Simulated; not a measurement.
# RhLiO2, HSE06: a self-consistent calculation at fixed positions

Program: an electronic-structure code (development build), plane waves with its own PAW datasets. The cell is strained, with displaced atoms. It was generated, and needn't be a real material.

## Input

Lengths are in Å, energies in eV and positions fractional. Keys for the starting density, mixing and convergence are left out.

```yaml
crystal:
  lattice:
    - [3.145827, 0.008245, 0.032938]
    - [-1.565773, 2.552439, -0.095204]
    - [-1.518544, 0.704567, 4.786473]
  atoms:
    - { symbol: Rh, position: [0.996993, 0.991581, 0.004712], spin: 1.0 }
    - { symbol: Li, position: [0.49963, 0.509952, 0.504724], spin: 0.0 }
    - { symbol: O, position: [0.251593, 0.753587, 0.743394], spin: 0.0 }
    - { symbol: O, position: [0.754793, 0.264768, 0.238906], spin: 0.0 }
kpoints:
  mp_grid: { grid: [4, 4, 2], shift: [0, 0, 0] }
magnetization:
  spin_polarized: true
scf:
  occupations: { method: gaussian, width: 0.0494 }
hamiltonian:
  pseudopotentials: { kind: paw }
  xc: hse06
basis:
  ecutwfc: 420
```

## Result

The hybrid ran on the mesh above. Its free energy and density were then corrected to a 7×7×4 mesh, by adding the change that a PBE run showed between the two meshes.

- Free energy: -7743.9901 eV per cell, -1935.9975 eV per atom (its zero depends on the PAW datasets)
- Valence electrons: 32
- k-points at the start of the run: 20
- Spin: collinear, with every site's spin moment under 0.01 μB

Electrons near each atom are the smooth valence density's integral over a sphere (radii in Å: Rh 1.40, Li 1.40, O 0.95). The spheres may overlap, only waves up to 11 Å⁻¹ are summed, and the values aren't ionic charges.

| Atom | Electrons |
|---|---|
| Rh 1 | 16.33 |
| Li 2 | 3.21 |
| O 3 | 5.65 |
| O 4 | 5.68 |

Long-wave Fourier components of the smooth valence density, as the integral over the cell of the density times exp(-iG·r), in electrons:

| h k l | d, Å | Re | Im |
|---|---|---|---|
| 0 0 1 | 4.822 | 11.6 | -0.30 |
| 1 0 0 | 2.634 | 7.79 | 0.16 |
| 1 -1 -1 | 2.603 | 7.72 | -0.20 |
| 1 -1 0 | 2.547 | 2.91 | -0.50 |
| 0 1 0 | 2.541 | 7.09 | 0.60 |
| 1 0 -1 | 2.529 | 2.91 | 1.10 |
| 0 0 2 | 2.411 | 2.82 | -1.46 |
| 0 1 1 | 2.363 | 2.67 | 0.06 |
| 0 1 -1 | 2.148 | 15.4 | -0.17 |
| 1 0 1 | 2.142 | 15.4 | 0.10 |
| 1 -1 -2 | 2.099 | 15.0 | -0.09 |
| 1 -1 1 | 2.013 | 5.11 | -0.51 |
| 1 0 -2 | 1.982 | 4.96 | 0.45 |
| 0 1 2 | 1.859 | 4.60 | 0.15 |

This state isn't known to be the ground state.
